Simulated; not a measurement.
# V2O6Nb2F2, a composed functional: a self-consistent calculation at fixed positions

Program: an electronic-structure code (development build), plane waves with its own PAW datasets. The cell is a known structure type with other elements put in, at an estimated volume. It was generated, and needn't be a real material.

## Input

Lengths are in Å, energies in eV and positions fractional. Keys for the starting density, mixing and convergence are left out.

```yaml
crystal:
  lattice:
    - [3.63157026, 5.47245021, 0.0]
    - [-3.66487026, 5.47245021, 0.0]
    - [0.3154297, 0.41741023, 3.72522954]
  atoms:
    - { symbol: V, position: [0.6478, 0.8063, 0.2875] }
    - { symbol: V, position: [0.3522, 0.1937, 0.7125] }
    - { symbol: O, position: [0.3049, 0.4942, 0.7178] }
    - { symbol: O, position: [0.6951, 0.5058, 0.2822] }
    - { symbol: O, position: [0.396, 0.8862, 0.6806] }
    - { symbol: O, position: [0.604, 0.1138, 0.3194] }
    - { symbol: Nb, position: [0.1629, 0.7815, 0.7345] }
    - { symbol: Nb, position: [0.8371, 0.2185, 0.2655] }
    - { symbol: O, position: [0.079, 0.8547, 0.2483] }
    - { symbol: O, position: [0.921, 0.1453, 0.7517] }
    - { symbol: F, position: [0.848, 0.7577, 0.8282] }
    - { symbol: F, position: [0.152, 0.2423, 0.1718] }
kpoints:
  mp_grid: { grid: [3, 3, 5], shift: [0.5, 0.0, 0.0] }
magnetization:
  spin_polarized: false
scf:
  occupations: { method: fermi_dirac }
  lower_state_search: "off"
hamiltonian:
  pseudopotentials: { kind: paw }
  xc:
    exchange: { pbe: { weight: 1.0, kappa: 1.034, mu: 0.1451 } }
    correlation: pbe
basis:
  ecutwfc: 420
```

## Result

- Free energy: -19767.4132 eV per cell, -1647.2844 eV per atom (its zero depends on the PAW datasets)
- Energy extrapolated to zero smearing: -19767.1682 eV per cell
- Valence electrons: 102
- k-points at the start of the run: 23
- Spin: not polarised

Electrons near each atom are the smooth valence density's integral over a sphere (radii in Å: V 1.40, O 0.95, Nb 1.40, F 0.96). The spheres may overlap, only waves up to 11 Å⁻¹ are summed, and the values aren't ionic charges.

| Atom | Electrons |
|---|---|
| V 1 | 12.67 |
| V 2 | 12.67 |
| O 3 | 5.83 |
| O 4 | 5.83 |
| O 5 | 5.80 |
| O 6 | 5.80 |
| Nb 7 | 12.46 |
| Nb 8 | 12.46 |
| O 9 | 5.80 |
| O 10 | 5.80 |
| F 11 | 6.75 |
| F 12 | 6.75 |

Long-wave Fourier components of the smooth valence density, as its integral over the cell times exp(-iG·r), in electrons:

| h k l | d, Å | Re | Im |
|---|---|---|---|
| 0 1 0 | 6.079 | 16.8 | 0.00 |
| 1 0 0 | 6.010 | 2.25 | 0.00 |
| 1 1 0 | 5.438 | -0.84 | 0.00 |
| 0 0 1 | 3.725 | -6.47 | 0.00 |
| 1 -1 0 | 3.635 | 3.67 | 0.00 |
| 1 0 1 | 3.371 | 36.7 | 0.00 |
| 1 2 0 | 3.261 | -6.43 | 0.00 |
| 1 1 1 | 3.247 | -13.9 | 0.00 |
| 2 1 0 | 3.228 | 27.1 | 0.00 |
| 0 1 -1 | 3.189 | 3.37 | 0.00 |
| 0 1 1 | 3.164 | -8.19 | 0.00 |
| 0 2 0 | 3.040 | -27.9 | 0.00 |
| 2 0 0 | 3.005 | -14.1 | 0.00 |
| 1 0 -1 | 2.995 | -16.9 | 0.00 |

This state isn't known to be the ground state.
